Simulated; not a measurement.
# ScPd, r2SCAN: a self-consistent calculation at fixed positions

Program: an electronic-structure code (development build), plane waves with its own PAW datasets. The cell is a known structure type with other elements put in, at an estimated volume. It was generated, and needn't be a real material.

## Input

Lengths are in Å, energies in eV and positions fractional. Keys for the starting density, mixing and convergence are left out.

```yaml
crystal:
  lattice:
    - [3.186117, 0.0, 0.0]
    - [0.0, 3.186117, 0.0]
    - [0.0, 0.0, 3.186117]
  atoms:
    - { symbol: Sc, position: [0.5, 0.5, 0.5] }
    - { symbol: Pd, position: [0.0, 0.0, 0.0] }
kpoints:
  mp_grid: { grid: [6, 6, 6], shift: [0.5, 0.5, 0.5] }
magnetization:
  spin_polarized: false
scf:
  occupations: { method: fermi_dirac }
  lower_state_search: "off"
hamiltonian:
  pseudopotentials: { kind: paw }
  xc: r2scan
basis:
  ecutwfc: 500
```

## Result

- Free energy: -9127.9675 eV per cell, -4563.9838 eV per atom (its zero depends on the PAW datasets)
- Energy extrapolated to zero smearing: -9127.9274 eV per cell
- Valence electrons: 29
- k-points at the start of the run: 10
- Spin: not polarised

Electrons near each atom are the smooth valence density's integral over a sphere (radii in Å: Sc 1.40, Pd 1.40). The spheres may overlap, only waves up to 11 Å⁻¹ are summed, and the values aren't ionic charges.

| Atom | Electrons |
|---|---|
| Sc 1 | 9.73 |
| Pd 2 | 17.55 |

Long-wave Fourier components of the smooth valence density, as its integral over the cell times exp(-iG·r), in electrons:

| h k l | d, Å | Re | Im |
|---|---|---|---|
| 0 0 1 | 3.186 | 5.61 | 0.00 |
| 0 1 0 | 3.186 | 5.61 | 0.00 |
| 1 0 0 | 3.186 | 5.61 | 0.00 |
| 0 1 1 | 2.253 | 13.4 | 0.00 |
| 0 1 -1 | 2.253 | 13.4 | 0.00 |
| 1 0 1 | 2.253 | 13.4 | 0.00 |
| 1 0 -1 | 2.253 | 13.4 | 0.00 |
| 1 1 0 | 2.253 | 13.4 | 0.00 |
| 1 -1 0 | 2.253 | 13.4 | 0.00 |
| 1 1 1 | 1.839 | 2.75 | 0.00 |
| 1 1 -1 | 1.839 | 2.75 | 0.00 |
| 1 -1 1 | 1.839 | 2.75 | 0.00 |
| 1 -1 -1 | 1.839 | 2.75 | 0.00 |
| 0 0 2 | 1.593 | 7.55 | 0.00 |

This state isn't known to be the ground state.
